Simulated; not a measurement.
# Fe6O8, PBE: a self-consistent calculation at fixed positions

Program: an electronic-structure code (development build), plane waves with its own PAW datasets. The cell matches entry 9000926 of the Crystallography Open Database, at 1.046 times its volume per atom.

## Input

Lengths are in Å, energies in eV and positions fractional. Keys for the starting density, mixing and convergence are left out.

```yaml
crystal:
  lattice:
    - [0.0, 4.261902, 4.261902]
    - [4.261902, 0.0, 4.261902]
    - [4.261902, 4.261902, 0.0]
  atoms:
    - { symbol: Fe, position: [0.875, 0.875, 0.875] }
    - { symbol: Fe, position: [0.125, 0.125, 0.125] }
    - { symbol: Fe, position: [0.5, 0.5, 0.5] }
    - { symbol: Fe, position: [0.0, 0.5, 0.5] }
    - { symbol: Fe, position: [0.5, 0.5, 0.0] }
    - { symbol: Fe, position: [0.5, 0.0, 0.5] }
    - { symbol: O, position: [0.2547, 0.2547, 0.2547] }
    - { symbol: O, position: [0.2641, 0.7453, 0.7453] }
    - { symbol: O, position: [0.2547, 0.2547, 0.7359] }
    - { symbol: O, position: [0.7453, 0.2641, 0.7453] }
    - { symbol: O, position: [0.7359, 0.2547, 0.2547] }
    - { symbol: O, position: [0.7453, 0.7453, 0.7453] }
    - { symbol: O, position: [0.2547, 0.7359, 0.2547] }
    - { symbol: O, position: [0.7453, 0.7453, 0.2641] }
kpoints:
  mp_grid: { grid: [4, 4, 4], shift: [0.0, 0.0, 0.0] }
magnetization:
  spin_polarized: false
scf:
  occupations: { method: fermi_dirac }
  lower_state_search: "off"
hamiltonian:
  pseudopotentials: { kind: paw }
  xc: pbe
basis:
  ecutwfc: 420
```

## Result

- Free energy: -31413.8064 eV per cell, -2243.8433 eV per atom (its zero depends on the PAW datasets)
- Energy extrapolated to zero smearing: -31413.4080 eV per cell
- Valence electrons: 144
- k-points at the start of the run: 8
- Spin: not polarised

Electrons near each atom are the smooth valence density's integral over a sphere (radii in Å: Fe 1.40, O 0.95). The spheres may overlap, only waves up to 11 Å⁻¹ are summed, and the values aren't ionic charges.

| Atom | Electrons |
|---|---|
| Fe 1 | 16.12 |
| Fe 2 | 16.12 |
| Fe 3 | 15.71 |
| Fe 4 | 15.71 |
| Fe 5 | 15.71 |
| Fe 6 | 15.71 |
| O 7 | 5.59 |
| O 8 | 5.59 |
| O 9 | 5.59 |
| O 10 | 5.59 |
| O 11 | 5.59 |
| O 12 | 5.59 |
| O 13 | 5.59 |
| O 14 | 5.59 |

Long-wave Fourier components of the smooth valence density, as its integral over the cell times exp(-iG·r), in electrons:

| h k l | d, Å | Re | Im |
|---|---|---|---|
| 0 0 1 | 4.921 | -10.0 | 0.00 |
| 0 1 0 | 4.921 | -10.0 | 0.00 |
| 1 0 0 | 4.921 | -10.0 | 0.00 |
| 1 1 1 | 4.921 | 10.0 | 0.00 |
| 0 1 -1 | 3.014 | 22.8 | 0.00 |
| 1 0 -1 | 3.014 | 22.8 | 0.00 |
| 1 1 2 | 3.014 | -22.8 | 0.00 |
| 1 2 1 | 3.014 | -22.8 | 0.00 |
| 1 -1 0 | 3.014 | 22.8 | 0.00 |
| 2 1 1 | 3.014 | -22.8 | 0.00 |
| 0 1 2 | 2.570 | -34.8 | 0.00 |
| 0 2 1 | 2.570 | -34.8 | 0.00 |
| 1 0 2 | 2.570 | -34.8 | 0.00 |
| 1 1 -1 | 2.570 | 34.8 | 0.00 |

This state isn't known to be the ground state.
